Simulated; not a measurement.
# V2Ge2, a composed functional: a self-consistent calculation at fixed positions

Program: an electronic-structure code (development build), plane waves with its own PAW datasets. The cell is a known structure type with other elements put in, at an estimated volume. It was generated, and needn't be a real material.

## Input

Lengths are in Å, energies in eV and positions fractional. Keys for the starting density, mixing and convergence are left out.

```yaml
crystal:
  lattice:
    - [1.900328, 3.291462, 0.0]
    - [-1.900328, 3.291462, 0.0]
    - [0.0, 0.0, 5.033001]
  atoms:
    - { symbol: V, position: [0.0, 0.0, 0.0], spin: 2.0 }
    - { symbol: V, position: [0.0, 0.0, 0.5], spin: -2.0 }
    - { symbol: Ge, position: [0.33333, 0.33334, 0.25], spin: 0.0 }
    - { symbol: Ge, position: [0.66666, 0.66667, 0.75], spin: 0.0 }
kpoints:
  mp_grid: { grid: [6, 6, 4], shift: [0, 0, 0] }
magnetization:
  spin_polarized: true
scf:
  occupations: { method: fermi_dirac }
hamiltonian:
  pseudopotentials: { kind: paw }
  xc:
    exchange: pbe
    correlation: pbe
    exx: [{ coeff: 0.298, omega: 1.033 }, { coeff: 0.111 }]
basis:
  ecutwfc: 420
```

## Result

- Free energy: -14413.5964 eV per cell, -3603.3991 eV per atom (its zero depends on the PAW datasets)
- Energy extrapolated to zero smearing: -14413.5772 eV per cell
- Valence electrons: 54
- k-points at the start of the run: 24
- Spin: collinear
- Total spin moment of the cell: about 0.0 μB

Electrons near each atom are the smooth valence density's integral over a sphere (radii in Å: V 1.40, Ge 1.40). The spheres may overlap, only waves up to 11 Å⁻¹ are summed, and the values aren't ionic charges. The spin moments are the program's own, from other spheres that don't overlap.

| Atom | Electrons | Spin moment, μB |
|---|---|---|
| V 1 | 12.49 | 0.67 |
| V 2 | 12.49 | -0.67 |
| Ge 3 | 13.29 | 0.00 |
| Ge 4 | 13.29 | 0.00 |

Long-wave Fourier components of the smooth valence density, as its integral over the cell times exp(-iG·r), in electrons:

| h k l | d, Å | Re | Im |
|---|---|---|---|
| 1 0 0 | 3.292 | 7.56 | 0.00 |
| 0 1 0 | 3.292 | 7.56 | 0.00 |
| 1 1 0 | 3.292 | 7.56 | 0.00 |
| 1 0 1 | 2.755 | -15.9 | 0.00 |
| 1 0 -1 | 2.755 | 15.9 | 0.00 |
| 0 1 1 | 2.755 | -15.9 | 0.00 |
| 0 1 -1 | 2.755 | 15.9 | 0.00 |
| 1 1 1 | 2.755 | 15.9 | 0.00 |
| 1 1 -1 | 2.755 | -15.9 | 0.00 |
| 0 0 2 | 2.517 | -3.41 | 0.00 |
| 0 1 2 | 1.999 | 18.4 | 0.00 |
| 0 1 -2 | 1.999 | 18.4 | 0.00 |
| 1 0 2 | 1.999 | 18.4 | 0.00 |
| 1 0 -2 | 1.999 | 18.4 | 0.00 |

This state isn't known to be the ground state.
